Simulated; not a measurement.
# Br4Zn8N4, a composed functional: a self-consistent calculation at fixed positions

Program: an electronic-structure code (development build), plane waves with its own PAW datasets. The cell is strained, with displaced atoms. It was generated, and needn't be a real material.

## Input

Lengths are in Å, energies in eV and positions fractional. Keys for the starting density, mixing and convergence are left out.

```yaml
crystal:
  lattice:
    - [6.204432, -0.014794, 0.002526]
    - [-0.018189, 7.664752, -0.016647]
    - [0.002474, -0.013261, 6.071923]
  atoms:
    - { symbol: Br, position: [0.405369, 0.391713, 0.369831] }
    - { symbol: Br, position: [0.582154, 0.64273, 0.868029] }
    - { symbol: Br, position: [0.069559, 0.876872, 0.878021] }
    - { symbol: Br, position: [0.933675, 0.133794, 0.397679] }
    - { symbol: Zn, position: [0.632619, 0.688992, 0.346572] }
    - { symbol: Zn, position: [0.370224, 0.327595, 0.829329] }
    - { symbol: Zn, position: [0.868029, 0.168044, 0.859839] }
    - { symbol: Zn, position: [0.112749, 0.827807, 0.332774] }
    - { symbol: Zn, position: [0.467662, 0.968639, 0.648803] }
    - { symbol: Zn, position: [0.498012, 0.011062, 0.146897] }
    - { symbol: Zn, position: [0.019263, 0.460137, 0.175846] }
    - { symbol: Zn, position: [0.948274, 0.516392, 0.65317] }
    - { symbol: "N", position: [0.455498, 0.860484, 0.37394] }
    - { symbol: "N", position: [0.564393, 0.132363, 0.861505] }
    - { symbol: "N", position: [0.082182, 0.378435, 0.867865] }
    - { symbol: "N", position: [0.947768, 0.651381, 0.372145] }
kpoints:
  mp_grid: { grid: [3, 3, 3], shift: [0.5, 0.5, 0.0] }
magnetization:
  spin_polarized: false
scf:
  occupations: { method: fermi_dirac }
  lower_state_search: "off"
hamiltonian:
  pseudopotentials: { kind: paw }
  xc: { exchange: slater, correlation: pbe }
basis:
  ecutwfc: 420
```

## Result

- Free energy: -37794.5871 eV per cell, -2362.1617 eV per atom (its zero depends on the PAW datasets)
- Energy extrapolated to zero smearing: -37794.5871 eV per cell
- Valence electrons: 144
- k-points at the start of the run: 14
- Spin: not polarised

Electrons near each atom are the smooth valence density's integral over a sphere (radii in Å: Br 1.40, Zn 1.40, N 1.02). The spheres may overlap, only waves up to 11 Å⁻¹ are summed, and the values aren't ionic charges.

| Atom | Electrons |
|---|---|
| Br 1 | 5.99 |
| Br 2 | 5.99 |
| Br 3 | 6.00 |
| Br 4 | 5.98 |
| Zn 5 | 11.96 |
| Zn 6 | 11.67 |
| Zn 7 | 11.49 |
| Zn 8 | 11.83 |
| Zn 9 | 11.73 |
| Zn 10 | 11.61 |
| Zn 11 | 11.46 |
| Zn 12 | 11.53 |
| N 13 | 5.03 |
| N 14 | 4.84 |
| N 15 | 4.83 |
| N 16 | 4.95 |

Long-wave Fourier components of the smooth valence density, as its integral over the cell times exp(-iG·r), in electrons:

| h k l | d, Å | Re | Im |
|---|---|---|---|
| 0 1 0 | 7.665 | 1.40 | 1.80 |
| 1 0 0 | 6.204 | 0.81 | 0.14 |
| 0 0 1 | 6.072 | -1.56 | -0.21 |
| 1 -1 0 | 4.834 | -22.3 | 1.36 |
| 1 1 0 | 4.811 | -27.4 | -3.89 |
| 0 1 -1 | 4.769 | -22.6 | -21.7 |
| 0 1 1 | 4.749 | 27.1 | -22.0 |
| 1 0 1 | 4.341 | -2.12 | -3.90 |
| 1 0 -1 | 4.338 | 1.20 | 1.79 |
| 0 2 0 | 3.832 | 10.6 | 6.00 |
| 1 -1 1 | 3.788 | -4.31 | 9.10 |
| 1 -1 -1 | 3.776 | 2.70 | 7.91 |
| 1 1 -1 | 3.775 | 7.65 | 7.61 |
| 1 1 1 | 3.767 | -3.18 | 9.89 |

This state isn't known to be the ground state.
